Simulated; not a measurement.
# Cu2Ag2S2, PBEsol with spin-orbit coupling: a self-consistent calculation at fixed positions

Program: an electronic-structure code (development build), plane waves with its own PAW datasets. The cell matches entry 9011275 of the Crystallography Open Database, at 1.002 times its volume per atom.

## Input

Lengths are in Å, energies in eV and positions fractional. Keys for the starting density, mixing and convergence are left out.

```yaml
crystal:
  lattice:
    - [2.031041, 3.311012, 0.0]
    - [2.031041, -3.311012, 0.0]
    - [0.0, 0.0, -7.97305]
  atoms:
    - { symbol: Cu, position: [0.4328, 0.5672, 0.7514], spin: 1, spin_axis: [0.0, 0.0, -1.0] }
    - { symbol: Cu, position: [0.5672, 0.4328, 0.2514], spin: 1, spin_axis: [0.0, 0.0, -1.0] }
    - { symbol: Ag, position: [0.995, 0.005, 0.5] }
    - { symbol: Ag, position: [0.005, 0.995, 0.0] }
    - { symbol: S, position: [0.7859, 0.2141, 0.7516] }
    - { symbol: S, position: [0.2141, 0.7859, 0.2516] }
kpoints:
  mp_grid: { grid: [5, 5, 3], shift: [0.0, 0.0, 0.5] }
magnetization:
  noncollinear: true
  spin_orbit: true
scf:
  occupations: { method: fermi_dirac }
hamiltonian:
  pseudopotentials: { kind: paw_fr }
  xc: pbesol
basis:
  ecutwfc: 420
```

## Result

- Free energy: -29997.6556 eV per cell, -4999.6093 eV per atom (its zero depends on the PAW datasets)
- Energy extrapolated to zero smearing: -29997.6542 eV per cell
- Valence electrons: 88
- k-points at the start of the run: 22
- Spin: spinor wavefunctions, with every site's spin moment under 0.01 μB

Electrons near each atom are the smooth valence density's integral over a sphere (radii in Å: Cu 1.40, Ag 1.40, S 1.32). The spheres may overlap, only waves up to 11 Å⁻¹ are summed, and the values aren't ionic charges.

| Atom | Electrons |
|---|---|
| Cu 1 | 18.72 |
| Cu 2 | 18.72 |
| Ag 3 | 18.02 |
| Ag 4 | 18.02 |
| S 5 | 5.51 |
| S 6 | 5.51 |

Long-wave Fourier components of the smooth valence density, as the integral over the cell of the density times exp(-iG·r), in electrons:

| h k l | d, Å | Re | Im |
|---|---|---|---|
| 0 0 2 | 3.986 | -10.1 | 0.71 |
| 0 1 0 | 3.462 | 0.95 | 0.00 |
| 1 0 0 | 3.462 | 0.95 | 0.00 |
| 1 -1 0 | 3.311 | 41.6 | 0.00 |
| 1 0 1 | 3.176 | 6.71 | -0.88 |
| 1 0 -1 | 3.176 | -6.71 | -0.88 |
| 0 1 1 | 3.176 | -6.71 | 0.88 |
| 0 1 -1 | 3.176 | 6.71 | 0.88 |
| 1 -1 1 | 3.058 | -24.2 | -1.39 |
| 1 -1 -1 | 3.058 | 24.2 | -1.39 |
| 0 1 2 | 2.614 | 46.5 | -0.42 |
| 0 1 -2 | 2.614 | 46.5 | 0.42 |
| 1 0 2 | 2.614 | 46.5 | -0.42 |
| 1 0 -2 | 2.614 | 46.5 | 0.42 |

This state isn't known to be the ground state.
